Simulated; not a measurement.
# Ag4Sc, r2SCAN: a self-consistent calculation at fixed positions

Program: an electronic-structure code (development build), plane waves with its own PAW datasets. The cell is strained, with displaced atoms. It was generated, and needn't be a real material.

## Input

Lengths are in Å, energies in eV and positions fractional. Keys for the starting density, mixing and convergence are left out.

```yaml
crystal:
  lattice:
    - [0.02065, -0.151336, 4.107004]
    - [3.31662, -3.467059, 2.192448]
    - [3.194928, 3.366017, -2.159083]
  atoms:
    - { symbol: Ag, position: [0.381305, 0.800153, 0.564126] }
    - { symbol: Ag, position: [0.229423, 0.371049, 0.818784] }
    - { symbol: Ag, position: [0.540605, 0.182766, 0.367717] }
    - { symbol: Ag, position: [0.861595, 0.576453, 0.189968] }
    - { symbol: Sc, position: [0.994492, 0.007395, 0.017554] }
kpoints:
  mp_grid: { grid: [5, 4, 4], shift: [0.0, 0.5, 0.5] }
magnetization:
  spin_polarized: false
scf:
  occupations: { method: fermi_dirac, width: 0.0411 }
  lower_state_search: "off"
hamiltonian:
  pseudopotentials: { kind: paw }
  xc: r2scan
basis:
  ecutwfc: 500
```

## Result

- Free energy: -32556.4667 eV per cell, -6511.2933 eV per atom (its zero depends on the PAW datasets)
- Energy extrapolated to zero smearing: -32556.4613 eV per cell
- Valence electrons: 87
- k-points at the start of the run: 40
- Spin: not polarised

Electrons near each atom are the smooth valence density's integral over a sphere (radii in Å: Ag 1.40, Sc 1.40). The spheres may overlap, only waves up to 11 Å⁻¹ are summed, and the values aren't ionic charges.

| Atom | Electrons |
|---|---|
| Ag 1 | 18.15 |
| Ag 2 | 18.18 |
| Ag 3 | 18.29 |
| Ag 4 | 18.26 |
| Sc 5 | 9.57 |

Long-wave Fourier components of the smooth valence density, as its integral over the cell times exp(-iG·r), in electrons:

| h k l | d, Å | Re | Im |
|---|---|---|---|
| 0 1 0 | 4.729 | -5.21 | -3.96 |
| 0 0 1 | 4.589 | -4.45 | -6.74 |
| 1 1 -1 | 3.611 | -9.13 | -1.21 |
| 1 1 0 | 3.482 | -13.7 | 3.90 |
| 1 0 -1 | 3.455 | 0.74 | 6.27 |
| 1 0 0 | 3.383 | -5.89 | -8.74 |
| 0 1 -1 | 3.333 | -9.77 | -5.16 |
| 0 1 1 | 3.255 | -8.61 | -6.13 |
| 1 2 -1 | 2.508 | -3.50 | -1.70 |
| 1 1 -2 | 2.455 | 45.9 | -2.96 |
| 1 2 0 | 2.447 | 45.3 | 7.73 |
| 1 0 -2 | 2.389 | -10.7 | 5.13 |
| 0 2 0 | 2.364 | -4.65 | -0.24 |
| 1 -1 -1 | 2.355 | 43.3 | -7.74 |

This state isn't known to be the ground state.
